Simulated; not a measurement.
# LaCdGe3, PBEsol with spin-orbit coupling: a self-consistent calculation at fixed positions

Program: an electronic-structure code (development build), plane waves with its own PAW datasets. The cell is a known structure type with other elements put in, then strained and with its atoms displaced. It was generated, and needn't be a real material.

## Input

Lengths are in Å, energies in eV and positions fractional. Keys for the starting density, mixing and convergence are left out.

```yaml
crystal:
  lattice:
    - [0.00043, 4.600763, -0.006591]
    - [4.604301, 0.00043, -0.008809]
    - [2.312426, 2.308124, -5.261945]
  atoms:
    - { symbol: La, position: [0.976757, 0.030484, 0.008198] }
    - { symbol: Cd, position: [0.657485, 0.69415, 0.636573] }
    - { symbol: Ge, position: [0.436517, 0.443272, 0.141109] }
    - { symbol: Ge, position: [0.669216, 0.304356, 0.505138] }
    - { symbol: Ge, position: [0.297252, 0.733321, 0.451731] }
kpoints:
  mp_grid: { grid: [4, 4, 4], shift: [0.0, 0.0, 0.0] }
magnetization:
  noncollinear: true
  spin_orbit: true
scf:
  occupations: { method: fermi_dirac }
hamiltonian:
  pseudopotentials: { kind: paw_fr }
  xc: pbesol
basis:
  ecutwfc: 420
```

## Result

- Free energy: -27113.5235 eV per cell, -5422.7047 eV per atom (its zero depends on the PAW datasets)
- Energy extrapolated to zero smearing: -27113.4701 eV per cell
- Valence electrons: 73
- k-points at the start of the run: 36
- Spin: spinor wavefunctions, with every site's spin moment under 0.01 μB

Electrons near each atom are the smooth valence density's integral over a sphere (radii in Å: La 1.40, Cd 1.40, Ge 1.40). The spheres may overlap, only waves up to 11 Å⁻¹ are summed, and the values aren't ionic charges.

| Atom | Electrons |
|---|---|
| La 1 | 8.18 |
| Cd 2 | 19.31 |
| Ge 3 | 12.90 |
| Ge 4 | 13.19 |
| Ge 5 | 13.13 |

Long-wave Fourier components of the smooth valence density, as its integral over the cell times exp(-iG·r), in electrons:

| h k l | d, Å | Re | Im |
|---|---|---|---|
| 0 0 1 | 5.254 | -19.8 | -0.03 |
| 0 1 1 | 4.223 | -2.90 | -9.70 |
| 1 0 1 | 4.219 | -3.09 | -8.30 |
| 0 1 0 | 4.211 | -15.0 | 10.5 |
| 1 0 0 | 4.210 | -22.0 | 9.01 |
| 1 1 1 | 3.255 | 8.51 | -3.18 |
| 1 -1 0 | 3.254 | 12.1 | 1.51 |
| 0 1 2 | 2.793 | 4.64 | 9.28 |
| 1 0 2 | 2.791 | 12.1 | 14.2 |
| 1 0 -1 | 2.783 | 23.3 | -10.1 |
| 0 1 -1 | 2.783 | 13.3 | -13.9 |
| 1 1 2 | 2.773 | 16.9 | 5.21 |
| 1 -1 -1 | 2.767 | 15.6 | -1.43 |
| 1 -1 1 | 2.766 | 14.6 | 7.33 |

This state isn't known to be the ground state.
